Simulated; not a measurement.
# HoGa3, r2SCAN: a self-consistent calculation at fixed positions

Program: an electronic-structure code (development build), plane waves with its own PAW datasets. The cell matches entry 1522286 of the Crystallography Open Database, at 0.991 times its volume per atom.

## Input

Lengths are in Å, energies in eV and positions fractional. Keys for the starting density, mixing and convergence are left out.

```yaml
crystal:
  lattice:
    - [4.21268417, 0.0, 0.0]
    - [0.0, 4.21268417, 0.0]
    - [0.0, 0.0, 4.21268417]
  atoms:
    - { symbol: Ho, position: [0.0, 0.0, 0.0] }
    - { symbol: Ga, position: [0.0, 0.5, 0.5] }
    - { symbol: Ga, position: [0.5, 0.0, 0.5] }
    - { symbol: Ga, position: [0.5, 0.5, 0.0] }
kpoints:
  mp_grid: { grid: [4, 4, 4], shift: [0.5, 0.5, 0.5] }
magnetization:
  spin_polarized: false
scf:
  occupations: { method: fermi_dirac }
  lower_state_search: standard
hamiltonian:
  pseudopotentials: { kind: paw }
  xc: r2scan
basis:
  ecutwfc: 500
```

## Result

- Free energy: -22700.7955 eV per cell, -5675.1989 eV per atom (its zero depends on the PAW datasets)
- Energy extrapolated to zero smearing: -22700.6162 eV per cell
- Valence electrons: 60
- k-points at the start of the run: 32 (the crystal's symmetry wasn't imposed)
- Spin: not polarised

Electrons near each atom are the smooth valence density's integral over a sphere (radii in Å: Ho 1.40, Ga 1.40). The spheres may overlap, only waves up to 11 Å⁻¹ are summed, and the values aren't ionic charges.

| Atom | Electrons |
|---|---|
| Ho 1 | 18.97 |
| Ga 2 | 11.98 |
| Ga 3 | 11.98 |
| Ga 4 | 11.98 |

Long-wave Fourier components of the smooth valence density, as its integral over the cell times exp(-iG·r), in electrons:

| h k l | d, Å | Re | Im |
|---|---|---|---|
| 0 0 1 | 4.213 | 5.82 | 0.00 |
| 0 1 0 | 4.213 | 5.82 | 0.00 |
| 1 0 0 | 4.213 | 5.82 | 0.00 |
| 0 1 1 | 2.979 | 4.35 | 0.00 |
| 0 1 -1 | 2.979 | 4.35 | 0.00 |
| 1 0 1 | 2.979 | 4.35 | 0.00 |
| 1 0 -1 | 2.979 | 4.35 | 0.00 |
| 1 1 0 | 2.979 | 4.35 | 0.00 |
| 1 -1 0 | 2.979 | 4.35 | 0.00 |
| 1 1 1 | 2.432 | 35.3 | 0.00 |
| 1 1 -1 | 2.432 | 35.3 | 0.00 |
| 1 -1 1 | 2.432 | 35.3 | 0.00 |
| 1 -1 -1 | 2.432 | 35.3 | 0.00 |
| 0 0 2 | 2.106 | 31.5 | 0.00 |

This state isn't known to be the ground state.
